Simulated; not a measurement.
# Fe2Tm2F6, PBE: a self-consistent calculation at fixed positions

Program: an electronic-structure code (development build), plane waves with its own PAW datasets. The cell is a known structure type with other elements put in, at an estimated volume. It was generated, and needn't be a real material.

## Input

Lengths are in Å, energies in eV and positions fractional. Keys for the starting density, mixing and convergence are left out.

```yaml
crystal:
  lattice:
    - [0.0, -3.164286, 4.641917]
    - [2.586639, -1.822647, -4.641917]
    - [3.513977, 1.822647, 4.641917]
  atoms:
    - { symbol: Fe, position: [0.642, 0.358, 0.074] }
    - { symbol: Fe, position: [0.358, 0.642, 0.926] }
    - { symbol: Tm, position: [0.858, 0.142, 0.426] }
    - { symbol: Tm, position: [0.142, 0.858, 0.574] }
    - { symbol: F, position: [0.055, 0.555, 0.75] }
    - { symbol: F, position: [0.445, 0.25, 0.75] }
    - { symbol: F, position: [0.75, 0.945, 0.75] }
    - { symbol: F, position: [0.945, 0.445, 0.25] }
    - { symbol: F, position: [0.555, 0.75, 0.25] }
    - { symbol: F, position: [0.25, 0.055, 0.25] }
kpoints:
  mp_grid: { grid: [4, 4, 4], shift: [0.0, 0.0, 0.0] }
magnetization:
  spin_polarized: false
scf:
  occupations: { method: methfessel_paxton, width: 0.0381 }
  lower_state_search: "off"
hamiltonian:
  pseudopotentials: { kind: paw }
  xc: pbe
basis:
  ecutwfc: 420
```

## Result

- Free energy: -39634.7897 eV per cell, -3963.4790 eV per atom (its zero depends on the PAW datasets)
- Energy extrapolated to zero smearing: -39634.7919 eV per cell
- Valence electrons: 120
- k-points at the start of the run: 14
- Spin: not polarised

Electrons near each atom are the smooth valence density's integral over a sphere (radii in Å: Fe 1.40, Tm 1.40, F 0.96). The spheres may overlap, only waves up to 11 Å⁻¹ are summed, and the values aren't ionic charges.

| Atom | Electrons |
|---|---|
| Fe 1 | 15.22 |
| Fe 2 | 15.22 |
| Tm 3 | 21.17 |
| Tm 4 | 21.17 |
| F 5 | 6.73 |
| F 6 | 6.73 |
| F 7 | 6.73 |
| F 8 | 6.73 |
| F 9 | 6.73 |
| F 10 | 6.73 |

Long-wave Fourier components of the smooth valence density, as its integral over the cell times exp(-iG·r), in electrons:

| h k l | d, Å | Re | Im |
|---|---|---|---|
| 0 0 1 | 5.167 | -10.2 | 0.00 |
| 0 1 0 | 4.642 | 6.76 | 0.00 |
| 1 0 0 | 4.642 | 6.76 | 0.00 |
| 1 -1 1 | 4.642 | 6.76 | 0.00 |
| 0 1 -1 | 4.121 | -17.3 | 0.00 |
| 1 0 1 | 4.121 | -17.3 | 0.00 |
| 1 -1 0 | 4.121 | -17.3 | 0.00 |
| 1 0 -1 | 3.031 | -46.6 | 0.00 |
| 1 -1 2 | 3.031 | -46.6 | 0.00 |
| 0 1 1 | 3.031 | -46.6 | 0.00 |
| 1 1 0 | 2.809 | 37.5 | 0.00 |
| 2 -1 1 | 2.809 | 37.5 | 0.00 |
| 1 -2 1 | 2.809 | 37.5 | 0.00 |
| 0 1 -2 | 2.615 | -2.02 | 0.00 |

This state isn't known to be the ground state.
